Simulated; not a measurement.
# K2SeCl6, r2SCANh: a self-consistent calculation at fixed positions

Program: an electronic-structure code (development build), plane waves with its own PAW datasets. The cell is a known structure type with other elements put in, then strained and with its atoms displaced. It was generated, and needn't be a real material.

## Input

Lengths are in Å, energies in eV and positions fractional. Keys for the starting density, mixing and convergence are left out.

```yaml
crystal:
  lattice:
    - [0.022816, 4.839211, 4.865945]
    - [4.846165, -0.004547, 4.893309]
    - [4.827031, 4.847441, 0.014587]
  atoms:
    - { symbol: K, position: [0.239067, 0.252367, 0.304149] }
    - { symbol: K, position: [0.753795, 0.744082, 0.733467] }
    - { symbol: Se, position: [0.029383, 0.993187, 0.971468] }
    - { symbol: Cl, position: [0.727509, 0.282432, 0.262729] }
    - { symbol: Cl, position: [0.308949, 0.742817, 0.232339] }
    - { symbol: Cl, position: [0.218425, 0.792813, 0.729223] }
    - { symbol: Cl, position: [0.75335, 0.241799, 0.738175] }
    - { symbol: Cl, position: [0.28387, 0.177468, 0.75132] }
    - { symbol: Cl, position: [0.699475, 0.80562, 0.275068] }
kpoints:
  mp_grid: { grid: [2, 2, 2], shift: [0, 0, 0] }
magnetization:
  spin_polarized: false
scf:
  occupations: { method: methfessel_paxton, width: 0.0102 }
hamiltonian:
  pseudopotentials: { kind: paw }
  xc: r2scanh
basis:
  ecutwfc: 500
```

## Result

The hybrid ran on the mesh above. Its free energy and density were then corrected to a 3×3×3 mesh, by adding the change that an r2SCAN run showed between the two meshes.

- Free energy: -15073.1730 eV per cell, -1674.7970 eV per atom (its zero depends on the PAW datasets)
- Valence electrons: 76
- k-points at the start of the run: 8
- Spin: not polarised

Electrons near each atom are the smooth valence density's integral over a sphere (radii in Å: K 1.40, Se 1.40, Cl 1.28). The spheres may overlap, only waves up to 11 Å⁻¹ are summed, and the values aren't ionic charges.

| Atom | Electrons |
|---|---|
| K 1 | 7.82 |
| K 2 | 7.80 |
| Se 3 | 14.97 |
| Cl 4 | 6.17 |
| Cl 5 | 6.15 |
| Cl 6 | 6.29 |
| Cl 7 | 6.17 |
| Cl 8 | 6.31 |
| Cl 9 | 6.21 |

Long-wave Fourier components of the smooth valence density, as its integral over the cell times exp(-iG·r), in electrons:

| h k l | d, Å | Re | Im |
|---|---|---|---|
| 0 1 0 | 5.617 | 18.4 | 0.70 |
| 1 1 1 | 5.610 | 16.1 | 0.39 |
| 0 0 1 | 5.588 | 8.52 | 2.46 |
| 1 0 0 | 5.575 | 9.50 | -1.86 |
| 1 1 0 | 4.872 | 10.1 | -5.78 |
| 1 0 1 | 4.846 | 10.2 | 4.08 |
| 0 1 1 | 4.825 | 9.40 | 7.77 |
| 1 2 1 | 3.443 | 15.8 | 1.86 |
| 0 1 -1 | 3.440 | 14.1 | -2.89 |
| 2 1 1 | 3.431 | 14.5 | -0.04 |
| 1 1 2 | 3.420 | 12.6 | -0.29 |
| 1 -1 0 | 3.418 | 13.3 | -3.70 |
| 1 0 -1 | 3.414 | 13.1 | -7.11 |
| 1 2 0 | 2.943 | 8.41 | -1.87 |

This state isn't known to be the ground state.
